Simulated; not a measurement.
# Pt6Yb2, PBE: a self-consistent calculation at fixed positions

Program: an electronic-structure code (development build), plane waves with its own PAW datasets. The cell matches entry 2310233 of the Crystallography Open Database, at 1.009 times its volume per atom.

## Input

Lengths are in Å, energies in eV and positions fractional. Keys for the starting density, mixing and convergence are left out.

```yaml
crystal:
  lattice:
    - [4.05721268, 0.0, 4.05721268]
    - [0.0, 4.05721268, 0.0]
    - [4.05721268, 0.0, -4.05721268]
  atoms:
    - { symbol: Pt, position: [0.25, 0.5, 0.75] }
    - { symbol: Pt, position: [0.75, 0.5, 0.25] }
    - { symbol: Pt, position: [0.0, 0.0, 0.5] }
    - { symbol: Pt, position: [0.5, 0.0, 0.0] }
    - { symbol: Pt, position: [0.25, 0.5, 0.25] }
    - { symbol: Pt, position: [0.75, 0.5, 0.75] }
    - { symbol: Yb, position: [0.0, 0.0, 0.0] }
    - { symbol: Yb, position: [0.5, 0.0, 0.5] }
kpoints:
  mp_grid: { grid: [3, 5, 3], shift: [0.5, 0.5, 0.5] }
magnetization:
  spin_polarized: true
scf:
  occupations: { method: fermi_dirac, width: 0.0706 }
hamiltonian:
  pseudopotentials: { kind: paw }
  xc: pbe
basis:
  ecutwfc: 420
```

## Result

- Free energy: -102733.9018 eV per cell, -12841.7377 eV per atom (its zero depends on the PAW datasets)
- Energy extrapolated to zero smearing: -102733.7205 eV per cell
- Valence electrons: 156
- k-points at the start of the run: 9
- Spin: collinear
- Total spin moment of the cell: about 1.6 μB

Electrons near each atom are the smooth valence density's integral over a sphere (radii in Å: Pt 1.40, Yb 1.40). The spheres may overlap, only waves up to 11 Å⁻¹ are summed, and the values aren't ionic charges. The spin moments are the program's own, from other spheres that don't overlap.

| Atom | Electrons | Spin moment, μB |
|---|---|---|
| Pt 1 | 17.03 | 0.08 |
| Pt 2 | 17.03 | 0.08 |
| Pt 3 | 17.02 | 0.07 |
| Pt 4 | 17.02 | 0.07 |
| Pt 5 | 17.03 | 0.08 |
| Pt 6 | 17.03 | 0.08 |
| Yb 7 | 22.35 | 0.54 |
| Yb 8 | 22.35 | 0.54 |

Long-wave Fourier components of the smooth valence density, as its integral over the cell times exp(-iG·r), in electrons:

| h k l | d, Å | Re | Im |
|---|---|---|---|
| 0 1 0 | 4.057 | 11.1 | 0.00 |
| 1 0 1 | 4.057 | 11.1 | 0.00 |
| 1 0 -1 | 4.057 | 11.1 | 0.00 |
| 0 0 2 | 2.869 | 11.1 | 0.00 |
| 1 1 1 | 2.869 | 11.1 | 0.00 |
| 1 1 -1 | 2.869 | 11.1 | 0.00 |
| 1 -1 1 | 2.869 | 11.1 | 0.00 |
| 1 -1 -1 | 2.869 | 11.1 | 0.00 |
| 2 0 0 | 2.869 | 11.1 | 0.00 |
| 0 1 2 | 2.342 | 76.2 | 0.00 |
| 0 1 -2 | 2.342 | 76.2 | 0.00 |
| 2 1 0 | 2.342 | 76.2 | 0.00 |
| 2 -1 0 | 2.342 | 76.2 | 0.00 |
| 0 2 0 | 2.029 | 63.1 | 0.00 |

This state isn't known to be the ground state.
